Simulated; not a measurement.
# RbF3V, HSE06: a self-consistent calculation at fixed positions

Program: an electronic-structure code (development build), plane waves with its own PAW datasets. The cell is strained, with displaced atoms. It was generated, and needn't be a real material.

## Input

Lengths are in Å, energies in eV and positions fractional. Keys for the starting density, mixing and convergence are left out.

```yaml
crystal:
  lattice:
    - [4.143052, -0.163985, 0.010385]
    - [-0.163985, 4.353775, 0.095923]
    - [0.010385, 0.095923, 4.244972]
  atoms:
    - { symbol: Rb, position: [0.994566, 0.007983, 0.995156] }
    - { symbol: F, position: [0.493971, 0.529125, 0.000263] }
    - { symbol: F, position: [0.988897, 0.490209, 0.492336] }
    - { symbol: F, position: [0.498105, 0.992614, 0.505771] }
    - { symbol: V, position: [0.506655, 0.494164, 0.496749], spin: 2.0 }
kpoints:
  mp_grid: { grid: [3, 3, 3], shift: [0, 0, 0] }
magnetization:
  spin_polarized: true
scf:
  occupations: { method: methfessel_paxton, width: 0.02 }
hamiltonian:
  pseudopotentials: { kind: paw }
  xc: hse06
basis:
  ecutwfc: 420
```

## Result

The hybrid ran on the mesh above. Its free energy and density were then corrected to a 4×4×4 mesh, by adding the change that a PBE run showed between the two meshes.

- Free energy: -8611.9223 eV per cell, -1722.3845 eV per atom (its zero depends on the PAW datasets)
- Valence electrons: 43
- k-points at the start of the run: 14
- Spin: collinear
- Total spin moment of the cell: about 3.0 μB

Electrons near each atom are the smooth valence density's integral over a sphere (radii in Å: Rb 1.40, F 0.96, V 1.40). The spheres may overlap, only waves up to 11 Å⁻¹ are summed, and the values aren't ionic charges. The spin moments are the program's own, from other spheres that don't overlap.

| Atom | Electrons | Spin moment, μB |
|---|---|---|
| Rb 1 | 7.47 | 0.00 |
| F 2 | 6.76 | 0.02 |
| F 3 | 6.78 | 0.03 |
| F 4 | 6.75 | 0.02 |
| V 5 | 12.08 | 2.21 |

Long-wave Fourier components of the smooth valence density, as its integral over the cell times exp(-iG·r), in electrons:

| h k l | d, Å | Re | Im |
|---|---|---|---|
| 0 1 0 | 4.341 | -10.4 | 0.40 |
| 0 0 1 | 4.242 | -10.5 | -0.11 |
| 1 0 0 | 4.134 | -10.4 | 0.74 |
| 1 -1 0 | 3.116 | 7.11 | 1.08 |
| 0 1 1 | 3.104 | 7.30 | 2.01 |
| 1 0 1 | 2.972 | 6.95 | -0.91 |
| 0 1 -1 | 2.968 | 6.99 | 0.42 |
| 1 0 -1 | 2.949 | 6.83 | -0.58 |
| 1 1 0 | 2.884 | 6.67 | -1.93 |
| 1 -1 -1 | 2.544 | 10.7 | 1.84 |
| 1 -1 1 | 2.480 | 10.4 | 1.79 |
| 1 1 1 | 2.425 | 10.2 | 0.20 |
| 1 1 -1 | 2.347 | 9.83 | 0.21 |
| 0 2 0 | 2.170 | 21.5 | -0.38 |

This state isn't known to be the ground state. A hybrid can settle in a wrong state on a partly filled d or f shell, so these values are doubtful.
